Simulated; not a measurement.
# K2CrF4, r2SCAN: a self-consistent calculation at fixed positions

Program: an electronic-structure code (development build), plane waves with its own PAW datasets. The cell is a known structure type with other elements put in, at an estimated volume. It was generated, and needn't be a real material.

## Input

Lengths are in Å, energies in eV and positions fractional. Keys for the starting density, mixing and convergence are left out.

```yaml
crystal:
  lattice:
    - [0.0, 4.02957996, 0.0]
    - [4.02957996, 0.0, 0.0]
    - [2.01478948, 2.01478948, -6.57103682]
  atoms:
    - { symbol: K, position: [0.35377, 0.35377, 0.29246] }
    - { symbol: K, position: [0.64623, 0.64623, 0.70754] }
    - { symbol: Cr, position: [0.0, 0.0, 0.0] }
    - { symbol: F, position: [0.5, 0.0, 0.0] }
    - { symbol: F, position: [0.0, 0.5, 0.0] }
    - { symbol: F, position: [0.15331, 0.15331, 0.69338] }
    - { symbol: F, position: [0.84669, 0.84669, 0.30662] }
kpoints:
  mp_grid: { grid: [5, 5, 3], shift: [0.5, 0.5, 0.0] }
magnetization:
  spin_polarized: false
scf:
  occupations: { method: fermi_dirac }
  lower_state_search: "off"
hamiltonian:
  pseudopotentials: { kind: paw }
  xc: r2scan
basis:
  ecutwfc: 500
```

## Result

- Free energy: -9712.8304 eV per cell, -1387.5472 eV per atom (its zero depends on the PAW datasets)
- Energy extrapolated to zero smearing: -9712.7098 eV per cell
- Valence electrons: 60
- k-points at the start of the run: 24
- Spin: not polarised

Electrons near each atom are the smooth valence density's integral over a sphere (radii in Å: K 1.40, Cr 1.40, F 0.96). The spheres may overlap, only waves up to 11 Å⁻¹ are summed, and the values aren't ionic charges.

| Atom | Electrons |
|---|---|
| K 1 | 7.84 |
| K 2 | 7.84 |
| Cr 3 | 13.74 |
| F 4 | 6.77 |
| F 5 | 6.77 |
| F 6 | 6.74 |
| F 7 | 6.74 |

Long-wave Fourier components of the smooth valence density, as the integral over the cell of the density times exp(-iG·r), in electrons:

| h k l | d, Å | Re | Im |
|---|---|---|---|
| 0 0 1 | 6.571 | 17.3 | 0.00 |
| 0 1 0 | 3.853 | 10.3 | 0.00 |
| 0 1 1 | 3.853 | 10.3 | 0.00 |
| 1 0 0 | 3.853 | 10.3 | 0.00 |
| 1 0 1 | 3.853 | 10.3 | 0.00 |
| 0 0 2 | 3.285 | 3.15 | 0.00 |
| 0 1 2 | 2.966 | 7.87 | 0.00 |
| 0 1 -1 | 2.966 | 7.87 | 0.00 |
| 1 0 2 | 2.966 | 7.87 | 0.00 |
| 1 0 -1 | 2.966 | 7.87 | 0.00 |
| 1 1 1 | 2.849 | 18.8 | 0.00 |
| 1 -1 0 | 2.849 | 18.8 | 0.00 |
| 1 1 0 | 2.614 | -7.53 | 0.00 |
| 1 1 2 | 2.614 | -7.53 | 0.00 |

This state isn't known to be the ground state. Spin polarisation was switched off, and a magnetic state may lie much lower.
